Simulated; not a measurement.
# Tm2Cl4, r2SCAN +U: a self-consistent calculation at fixed positions

Program: an electronic-structure code (development build), plane waves with its own PAW datasets. The cell is a known structure type with other elements put in, at an estimated volume. It was generated, and needn't be a real material.

## Input

Lengths are in Å, energies in eV and positions fractional. Keys for the starting density, mixing and convergence are left out.

```yaml
crystal:
  lattice:
    - [3.3445549, 3.3445549, 0.0]
    - [-3.3445549, 3.3445549, 0.0]
    - [0.0, 0.0, 6.68910979]
  atoms:
    - { symbol: Tm, position: [0.0, 0.0, 0.0], spin: 1.0 }
    - { symbol: Tm, position: [0.5, 0.5, 0.5], spin: -1.0 }
    - { symbol: Cl, position: [0.5, 0.0, 0.25] }
    - { symbol: Cl, position: [0.0, 0.5, 0.75] }
    - { symbol: Cl, position: [0.5, 0.0, 0.75] }
    - { symbol: Cl, position: [0.0, 0.5, 0.25] }
kpoints:
  mp_grid: { grid: [4, 4, 3], shift: [0.5, 0.5, 0.5] }
magnetization:
  spin_polarized: true
scf:
  occupations: { method: fermi_dirac }
hamiltonian:
  pseudopotentials: { kind: paw }
  xc: r2scan
  hubbard:
    projectors: all-electron-ortho-atomic
    sites: [{ species: Tm, l: f, u_eff: 2.36 }]
basis:
  ecutwfc: 500
```

## Result

- Free energy: -30194.7415 eV per cell, -5032.4569 eV per atom (its zero depends on the PAW datasets)
- Energy extrapolated to zero smearing: -30194.7410 eV per cell
- Valence electrons: 74
- k-points at the start of the run: 6
- Spin: collinear
- Total spin moment of the cell: about 0.0 μB

Electrons near each atom are the smooth valence density's integral over a sphere (radii in Å: Tm 1.40, Cl 1.28). The spheres may overlap, only waves up to 11 Å⁻¹ are summed, and the values aren't ionic charges. The spin moments are the program's own, from other spheres that don't overlap.

| Atom | Electrons | Spin moment, μB |
|---|---|---|
| Tm 1 | 20.84 | 1.01 |
| Tm 2 | 20.84 | -1.01 |
| Cl 3 | 6.30 | 0.00 |
| Cl 4 | 6.30 | 0.00 |
| Cl 5 | 6.30 | 0.00 |
| Cl 6 | 6.30 | 0.00 |

Long-wave Fourier components of the smooth valence density, as the integral over the cell of the density times exp(-iG·r), in electrons:

| h k l | d, Å | Re | Im |
|---|---|---|---|
| 0 1 1 | 3.862 | 35.8 | 0.00 |
| 0 1 -1 | 3.862 | 35.8 | 0.00 |
| 1 0 1 | 3.862 | 35.8 | 0.00 |
| 1 0 -1 | 3.862 | 35.8 | 0.00 |
| 1 1 0 | 3.345 | 17.3 | 0.00 |
| 1 -1 0 | 3.345 | 17.3 | 0.00 |
| 0 0 2 | 3.345 | 17.3 | 0.00 |
| 0 2 0 | 2.365 | 36.5 | 0.00 |
| 2 0 0 | 2.365 | 36.5 | 0.00 |
| 1 1 2 | 2.365 | 36.5 | 0.00 |
| 1 1 -2 | 2.365 | 36.5 | 0.00 |
| 1 -1 2 | 2.365 | 36.5 | 0.00 |
| 1 -1 -2 | 2.365 | 36.5 | 0.00 |
| 1 2 1 | 2.017 | 23.8 | 0.00 |

This state isn't known to be the ground state. An open f shell has many self-consistent states, and a run often ends in a higher one.
